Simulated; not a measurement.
# O8Ta2Sc2, a composed functional: a self-consistent calculation at fixed positions

Program: an electronic-structure code (development build), plane waves with its own PAW datasets. The cell is a known structure type with other elements put in, then strained and with its atoms displaced. It was generated, and needn't be a real material.

## Input

Lengths are in Å, energies in eV and positions fractional. Keys for the starting density, mixing and convergence are left out.

```yaml
crystal:
  lattice:
    - [5.203428, 0.00889, -0.020867]
    - [0.009202, 5.368046, -0.049992]
    - [-0.552453, -0.047303, 4.93873]
  atoms:
    - { symbol: O, position: [0.071293, 0.086142, 0.229539] }
    - { symbol: O, position: [0.381943, 0.102835, 0.741714] }
    - { symbol: O, position: [0.880523, 0.967781, 0.760046] }
    - { symbol: O, position: [0.578708, 0.880015, 0.240742] }
    - { symbol: O, position: [0.517605, 0.455685, 0.321132] }
    - { symbol: O, position: [0.029458, 0.443058, 0.706783] }
    - { symbol: O, position: [0.489138, 0.602301, 0.707752] }
    - { symbol: O, position: [0.999853, 0.603544, 0.272522] }
    - { symbol: Ta, position: [0.261636, 0.336245, 0.010731] }
    - { symbol: Ta, position: [0.75124, 0.695938, 0.998662] }
    - { symbol: Sc, position: [0.240279, 0.783497, 0.517284] }
    - { symbol: Sc, position: [0.79112, 0.240221, 0.467793] }
kpoints:
  mp_grid: { grid: [4, 4, 4], shift: [0.0, 0.5, 0.5] }
magnetization:
  spin_polarized: false
scf:
  occupations: { method: gaussian, width: 0.0482 }
  lower_state_search: "off"
hamiltonian:
  pseudopotentials: { kind: paw }
  xc: { exchange: r2scan, correlation: pbe }
basis:
  ecutwfc: 500
```

## Result

- Free energy: -28727.9362 eV per cell, -2393.9947 eV per atom (its zero depends on the PAW datasets)
- Energy extrapolated to zero smearing: -28727.9362 eV per cell
- Valence electrons: 96
- k-points at the start of the run: 32
- Spin: not polarised

Electrons near each atom are the smooth valence density's integral over a sphere (radii in Å: O 0.95, Ta 1.40, Sc 1.40). The spheres may overlap, only waves up to 11 Å⁻¹ are summed, and the values aren't ionic charges.

| Atom | Electrons |
|---|---|
| O 1 | 5.73 |
| O 2 | 5.72 |
| O 3 | 5.71 |
| O 4 | 5.78 |
| O 5 | 5.81 |
| O 6 | 5.87 |
| O 7 | 5.90 |
| O 8 | 5.95 |
| Ta 9 | 11.41 |
| Ta 10 | 11.92 |
| Sc 11 | 10.32 |
| Sc 12 | 10.09 |

Long-wave Fourier components of the smooth valence density, as the integral over the cell of the density times exp(-iG·r), in electrons:

| h k l | d, Å | Re | Im |
|---|---|---|---|
| 0 1 0 | 5.367 | -6.47 | 2.63 |
| 1 0 0 | 5.169 | 2.13 | -0.75 |
| 0 0 1 | 4.936 | -2.79 | -1.04 |
| 1 0 -1 | 3.795 | -4.25 | 1.72 |
| 1 1 0 | 3.725 | -3.63 | -2.16 |
| 1 -1 0 | 3.721 | 7.63 | 5.15 |
| 0 1 -1 | 3.667 | -3.28 | -0.56 |
| 0 1 1 | 3.600 | -1.76 | 1.96 |
| 1 0 1 | 3.381 | 2.85 | -0.22 |
| 1 1 -1 | 3.121 | -23.5 | 5.04 |
| 1 -1 -1 | 3.076 | 25.6 | 1.33 |
| 1 -1 1 | 2.876 | 20.3 | 0.44 |
| 1 1 1 | 2.845 | -24.5 | 2.04 |
| 0 2 0 | 2.684 | -1.66 | -1.96 |

This state isn't known to be the ground state.
